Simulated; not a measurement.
# Ta2I4O2, r2SCAN: a self-consistent calculation at fixed positions

Program: an electronic-structure code (development build), plane waves with its own PAW datasets. The cell matches entry 2004011 of the Crystallography Open Database, at 1.013 times its volume per atom.

## Input

Lengths are in Å, energies in eV and positions fractional. Keys for the starting density, mixing and convergence are left out.

```yaml
crystal:
  lattice:
    - [0.0, 3.879663, 0.0]
    - [7.685908, -1.939832, 0.0]
    - [1.983994, 0.0, -7.232406]
  atoms:
    - { symbol: Ta, position: [0.00031, 0.00062, 0.7074] }
    - { symbol: Ta, position: [0.99969, 0.99938, 0.2926] }
    - { symbol: I, position: [0.12782, 0.25564, 0.9322] }
    - { symbol: I, position: [0.87218, 0.74436, 0.0678] }
    - { symbol: I, position: [0.15473, 0.30946, 0.4143] }
    - { symbol: I, position: [0.84527, 0.69054, 0.5857] }
    - { symbol: O, position: [0.4977, 0.9954, 0.707] }
    - { symbol: O, position: [0.5023, 0.0046, 0.293] }
kpoints:
  mp_grid: { grid: [5, 3, 3], shift: [0.5, 0.5, 0.5] }
magnetization:
  spin_polarized: false
scf:
  occupations: { method: fermi_dirac, width: 0.119 }
  lower_state_search: "off"
hamiltonian:
  pseudopotentials: { kind: paw }
  xc: r2scan
basis:
  ecutwfc: 500
```

## Result

- Free energy: -51144.3758 eV per cell, -6393.0470 eV per atom (its zero depends on the PAW datasets)
- Energy extrapolated to zero smearing: -51144.3745 eV per cell
- Valence electrons: 106
- k-points at the start of the run: 23
- Spin: not polarised

Electrons near each atom are the smooth valence density's integral over a sphere (radii in Å: Ta 1.40, I 1.40, O 0.95). The spheres may overlap, only waves up to 11 Å⁻¹ are summed, and the values aren't ionic charges.

| Atom | Electrons |
|---|---|
| Ta 1 | 11.38 |
| Ta 2 | 11.38 |
| I 3 | 15.15 |
| I 4 | 15.15 |
| I 5 | 15.18 |
| I 6 | 15.18 |
| O 7 | 5.80 |
| O 8 | 5.80 |

Long-wave Fourier components of the smooth valence density, as the integral over the cell of the density times exp(-iG·r), in electrons:

| h k l | d, Å | Re | Im |
|---|---|---|---|
| 0 1 0 | 7.412 | 21.8 | 0.00 |
| 0 0 1 | 7.232 | -7.37 | 0.00 |
| 0 1 1 | 6.036 | -2.52 | 0.00 |
| 0 1 -1 | 4.603 | 1.55 | 0.00 |
| 1 0 0 | 3.753 | 36.0 | 0.00 |
| 1 -1 0 | 3.753 | 36.0 | 0.00 |
| 0 2 1 | 3.722 | -6.42 | 0.00 |
| 0 2 0 | 3.706 | -15.3 | 0.00 |
| 0 1 2 | 3.653 | 10.6 | 0.00 |
| 0 0 2 | 3.616 | 4.80 | 0.00 |
| 1 0 1 | 3.426 | -0.74 | 0.00 |
| 1 -1 -1 | 3.426 | -0.74 | 0.00 |
| 1 0 -1 | 3.244 | 4.41 | 0.00 |
| 1 -1 1 | 3.244 | 4.41 | 0.00 |

This state isn't known to be the ground state.
